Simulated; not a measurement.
# N2Au2O2C2, PBE: a self-consistent calculation at fixed positions

Program: an electronic-structure code (development build), plane waves with its own PAW datasets. The cell is a known structure type with other elements put in, at an estimated volume. It was generated, and needn't be a real material.

## Input

Lengths are in Å, energies in eV and positions fractional. Keys for the starting density, mixing and convergence are left out.

```yaml
crystal:
  lattice:
    - [5.439764, 0.0, 0.0]
    - [0.0, 6.333304, 0.0]
    - [0.0, 0.0, 3.395255]
  atoms:
    - { symbol: "N", position: [0.7865, 0.25, 0.2211] }
    - { symbol: "N", position: [0.2135, 0.75, 0.7789] }
    - { symbol: Au, position: [0.0, 0.0, 0.0] }
    - { symbol: Au, position: [0.0, 0.5, 0.0] }
    - { symbol: O, position: [0.3772, 0.25, 0.4415] }
    - { symbol: O, position: [0.6228, 0.75, 0.5585] }
    - { symbol: C, position: [0.5792, 0.25, 0.3259] }
    - { symbol: C, position: [0.4208, 0.75, 0.6741] }
kpoints:
  mp_grid: { grid: [4, 3, 5], shift: [0.5, 0.5, 0.0] }
magnetization:
  spin_polarized: false
scf:
  occupations: { method: fermi_dirac }
  lower_state_search: "off"
hamiltonian:
  pseudopotentials: { kind: paw }
  xc: pbe
basis:
  ecutwfc: 420
```

## Result

- Free energy: -28698.9969 eV per cell, -3587.3746 eV per atom (its zero depends on the PAW datasets)
- Energy extrapolated to zero smearing: -28698.9969 eV per cell
- Valence electrons: 68
- k-points at the start of the run: 20
- Spin: not polarised

Electrons near each atom are the smooth valence density's integral over a sphere (radii in Å: N 1.02, Au 1.40, O 0.95, C 1.06). The spheres may overlap, only waves up to 11 Å⁻¹ are summed, and the values aren't ionic charges.

| Atom | Electrons |
|---|---|
| N 1 | 5.47 |
| N 2 | 5.47 |
| Au 3 | 17.81 |
| Au 4 | 17.81 |
| O 5 | 6.01 |
| O 6 | 6.01 |
| C 7 | 5.78 |
| C 8 | 5.78 |

Long-wave Fourier components of the smooth valence density, as its integral over the cell times exp(-iG·r), in electrons:

| h k l | d, Å | Re | Im |
|---|---|---|---|
| 1 0 0 | 5.440 | 21.0 | 0.00 |
| 1 1 0 | 4.127 | 3.37 | 0.00 |
| 1 -1 0 | 4.127 | -3.37 | 0.00 |
| 0 0 1 | 3.395 | 16.1 | 0.00 |
| 0 2 0 | 3.167 | 3.88 | 0.00 |
| 0 1 1 | 2.992 | -13.4 | 0.00 |
| 0 1 -1 | 2.992 | 13.4 | 0.00 |
| 1 0 1 | 2.880 | 35.9 | 0.00 |
| 1 0 -1 | 2.880 | 24.3 | 0.00 |
| 1 2 0 | 2.737 | 29.5 | 0.00 |
| 1 -2 0 | 2.737 | 29.5 | 0.00 |
| 2 0 0 | 2.720 | 17.8 | 0.00 |
| 1 1 1 | 2.622 | 9.00 | 0.00 |
| 1 1 -1 | 2.622 | 1.77 | 0.00 |

This state isn't known to be the ground state.
